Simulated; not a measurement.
# Br4, PBE: a self-consistent calculation at fixed positions

Program: an electronic-structure code (development build), plane waves with its own PAW datasets. The cell is a known structure type with other elements put in, then strained and with its atoms displaced. It was generated, and needn't be a real material.

## Input

Lengths are in Å, energies in eV and positions fractional. Keys for the starting density, mixing and convergence are left out.

```yaml
crystal:
  lattice:
    - [3.311896, 2.192549, 0.050758]
    - [3.194803, -2.013873, -0.007411]
    - [-0.059347, -0.121526, -8.781888]
  atoms:
    - { symbol: Br, position: [0.098265, 0.82455, 0.882647] }
    - { symbol: Br, position: [0.371662, 0.552943, 0.396584] }
    - { symbol: Br, position: [0.849211, 0.170858, 0.108418] }
    - { symbol: Br, position: [0.680702, 0.313305, 0.64208] }
kpoints:
  mp_grid: { grid: [5, 5, 2], shift: [0.0, 0.5, 0.0] }
magnetization:
  spin_polarized: false
scf:
  occupations: { method: fermi_dirac }
  lower_state_search: "off"
hamiltonian:
  pseudopotentials: { kind: paw }
  xc: pbe
basis:
  ecutwfc: 420
```

## Result

- Free energy: -11132.3812 eV per cell, -2783.0953 eV per atom (its zero depends on the PAW datasets)
- Energy extrapolated to zero smearing: -11132.3801 eV per cell
- Valence electrons: 28
- k-points at the start of the run: 26
- Spin: not polarised

Electrons near each atom are the smooth valence density's integral over a sphere (radii in Å: Br 1.40). The spheres may overlap, only waves up to 11 Å⁻¹ are summed, and the values aren't ionic charges.

| Atom | Electrons |
|---|---|
| Br 1 | 5.96 |
| Br 2 | 5.94 |
| Br 3 | 5.95 |
| Br 4 | 5.94 |

Long-wave Fourier components of the smooth valence density, as its integral over the cell times exp(-iG·r), in electrons:

| h k l | d, Å | Re | Im |
|---|---|---|---|
| 0 0 1 | 8.779 | 0.55 | 1.32 |
| 0 0 2 | 4.389 | 1.67 | 0.02 |
| 1 0 0 | 3.620 | 0.99 | 1.55 |
| 0 1 0 | 3.442 | -1.31 | -2.01 |
| 1 0 -1 | 3.382 | 7.10 | -0.17 |
| 1 0 1 | 3.311 | 5.22 | 1.57 |
| 1 1 0 | 3.249 | 11.6 | 2.57 |
| 0 1 1 | 3.222 | 4.48 | 1.73 |
| 0 1 -1 | 3.188 | 5.90 | 0.09 |
| 1 1 -1 | 3.060 | 0.63 | -0.99 |
| 1 1 1 | 3.035 | -0.14 | 0.17 |
| 0 0 3 | 2.926 | 0.63 | -1.64 |
| 1 0 -2 | 2.835 | -7.09 | -0.61 |
| 1 0 2 | 2.752 | 7.25 | -0.77 |

This state isn't known to be the ground state.
